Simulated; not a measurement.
# CaSnB2O6, PBE0: a self-consistent calculation at fixed positions

Program: an electronic-structure code (development build), plane waves with its own PAW datasets. The cell matches entry 9009324 of the Crystallography Open Database, at 1.015 times its volume per atom.

## Input

Lengths are in Å, energies in eV and positions fractional. Keys for the starting density, mixing and convergence are left out.

```yaml
crystal:
  lattice:
    - [2.441247, 4.228362, 0.0]
    - [-2.441247, 4.228362, 0.0]
    - [-2.441247, 1.409451, 5.387025]
  atoms:
    - { symbol: Ca, position: [0.0, 0.0, 0.0] }
    - { symbol: Sn, position: [0.5, 0.0, 0.5] }
    - { symbol: B, position: [0.2395, 0.521, 0.7185] }
    - { symbol: B, position: [0.7605, 0.479, 0.2815] }
    - { symbol: O, position: [0.508, 0.219, 0.7251] }
    - { symbol: O, position: [0.273, 0.7829, 0.7251] }
    - { symbol: O, position: [0.9441, 0.5479, 0.7251] }
    - { symbol: O, position: [0.492, 0.781, 0.2749] }
    - { symbol: O, position: [0.727, 0.2171, 0.2749] }
    - { symbol: O, position: [0.0559, 0.4521, 0.2749] }
kpoints:
  mp_grid: { grid: [3, 3, 2], shift: [0, 0, 0] }
magnetization:
  spin_polarized: false
scf:
  occupations: { method: gaussian, width: 0.0757 }
hamiltonian:
  pseudopotentials: { kind: paw }
  xc: pbe0
basis:
  ecutwfc: 420
```

## Result

The hybrid ran on the mesh above. Its free energy and density were then corrected to a 5×5×4 mesh, by adding the change that a PBE run showed between the two meshes.

- Free energy: -11571.2316 eV per cell, -1157.1232 eV per atom (its zero depends on the PAW datasets)
- Valence electrons: 66
- k-points at the start of the run: 10
- Spin: not polarised

Electrons near each atom are the smooth valence density's integral over a sphere (radii in Å: Ca 1.40, Sn 1.40, B 1.15, O 0.95). The spheres may overlap, only waves up to 11 Å⁻¹ are summed, and the values aren't ionic charges.

| Atom | Electrons |
|---|---|
| Ca 1 | 8.46 |
| Sn 2 | 12.64 |
| B 3 | 5.23 |
| B 4 | 5.23 |
| O 5 | 5.93 |
| O 6 | 5.93 |
| O 7 | 5.93 |
| O 8 | 5.93 |
| O 9 | 5.93 |
| O 10 | 5.93 |

Long-wave Fourier components of the smooth valence density, as its integral over the cell times exp(-iG·r), in electrons:

| h k l | d, Å | Re | Im |
|---|---|---|---|
| 0 0 1 | 5.387 | -9.38 | 0.00 |
| 0 1 1 | 4.091 | -4.81 | 0.00 |
| 1 0 0 | 4.091 | -4.81 | 0.00 |
| 1 1 0 | 4.091 | -4.81 | 0.00 |
| 1 0 -1 | 3.746 | 7.27 | 0.00 |
| 0 1 0 | 3.746 | 7.27 | 0.00 |
| 1 1 1 | 3.746 | 7.27 | 0.00 |
| 0 1 2 | 2.921 | 21.0 | 0.00 |
| 1 0 1 | 2.921 | 21.0 | 0.00 |
| 1 1 -1 | 2.921 | 21.0 | 0.00 |
| 0 0 2 | 2.693 | -13.5 | 0.00 |
| 0 1 -1 | 2.568 | 1.50 | 0.00 |
| 1 0 -2 | 2.568 | 1.50 | 0.00 |
| 1 1 2 | 2.568 | 1.50 | 0.00 |

This state isn't known to be the ground state.
